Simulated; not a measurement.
# TmS2Rb, PBE with spin-orbit coupling: a self-consistent calculation at fixed positions

Program: an electronic-structure code (development build), plane waves with its own PAW datasets. The cell is strained, with displaced atoms. It was generated, and needn't be a real material.

## Input

Lengths are in Å, energies in eV and positions fractional. Keys for the starting density, mixing and convergence are left out.

```yaml
crystal:
  lattice:
    - [2.030039, 3.415996, -0.027133]
    - [-2.00707, 3.402735, -0.033852]
    - [-2.002001, 1.063145, 7.411633]
  atoms:
    - { symbol: Tm, position: [0.509743, 0.99038, 0.542787], spin: 2, spin_axis: [-0.25831, 0.13717, 0.95628] }
    - { symbol: S, position: [0.303738, 0.523896, 0.701022] }
    - { symbol: S, position: [0.803264, 0.455734, 0.311615] }
    - { symbol: Rb, position: [0.99139, 0.004779, 0.981674] }
kpoints:
  mp_grid: { grid: [5, 5, 3], shift: [0.0, 0.5, 0.5] }
magnetization:
  noncollinear: true
  spin_orbit: true
scf:
  occupations: { method: cold, width: 0.1054 }
hamiltonian:
  pseudopotentials: { kind: paw_fr }
  xc: pbe
basis:
  ecutwfc: 420
```

## Result

- Free energy: -18004.6485 eV per cell, -4501.1621 eV per atom (its zero depends on the PAW datasets)
- Energy extrapolated to zero smearing: -18004.6465 eV per cell
- Valence electrons: 44
- k-points at the start of the run: 75
- Spin: spinor wavefunctions
- Total spin moment of the cell: about (0.1, -0.7, 1.1) μB

Electrons near each atom are the smooth valence density's integral over a sphere (radii in Å: Tm 1.40, S 1.32, Rb 1.40). The spheres may overlap, only waves up to 11 Å⁻¹ are summed, and the values aren't ionic charges. The spin moments are the program's own, under a smooth weight round each atom that overlaps its neighbours', so an atom can show some of a neighbour's spin and they needn't add up to the total.

| Atom | Electrons | Spin moment (x, y, z), μB |
|---|---|---|
| Tm 1 | 20.86 | 0.09, -0.64, 0.97 |
| S 2 | 5.58 | 0.00, -0.02, 0.03 |
| S 3 | 5.26 | 0.00, -0.04, 0.07 |
| Rb 4 | 7.52 | 0.00, 0.00, 0.00 |

Long-wave Fourier components of the smooth valence density, as its integral over the cell times exp(-iG·r), in electrons:

| h k l | d, Å | Re | Im |
|---|---|---|---|
| 0 0 1 | 7.424 | -16.5 | 6.56 |
| 0 0 2 | 3.712 | 14.4 | -7.30 |
| 1 0 0 | 3.439 | -11.9 | 1.23 |
| 0 1 1 | 3.416 | -10.6 | 3.85 |
| 1 1 0 | 3.379 | -10.5 | -0.22 |
| 1 0 -1 | 3.331 | 15.2 | 4.91 |
| 0 1 0 | 3.319 | 15.0 | 0.46 |
| 1 1 1 | 3.243 | 14.5 | -1.83 |
| 1 0 1 | 2.945 | 23.3 | -6.17 |
| 1 1 -1 | 2.931 | 23.2 | 2.68 |
| 0 1 2 | 2.925 | 22.2 | -6.33 |
| 1 0 -2 | 2.753 | -6.74 | -8.22 |
| 0 1 -1 | 2.751 | -8.02 | -5.04 |
| 1 1 2 | 2.684 | -7.28 | 7.68 |

This state isn't known to be the ground state. An open f shell has many self-consistent states, and a run often ends in a higher one.
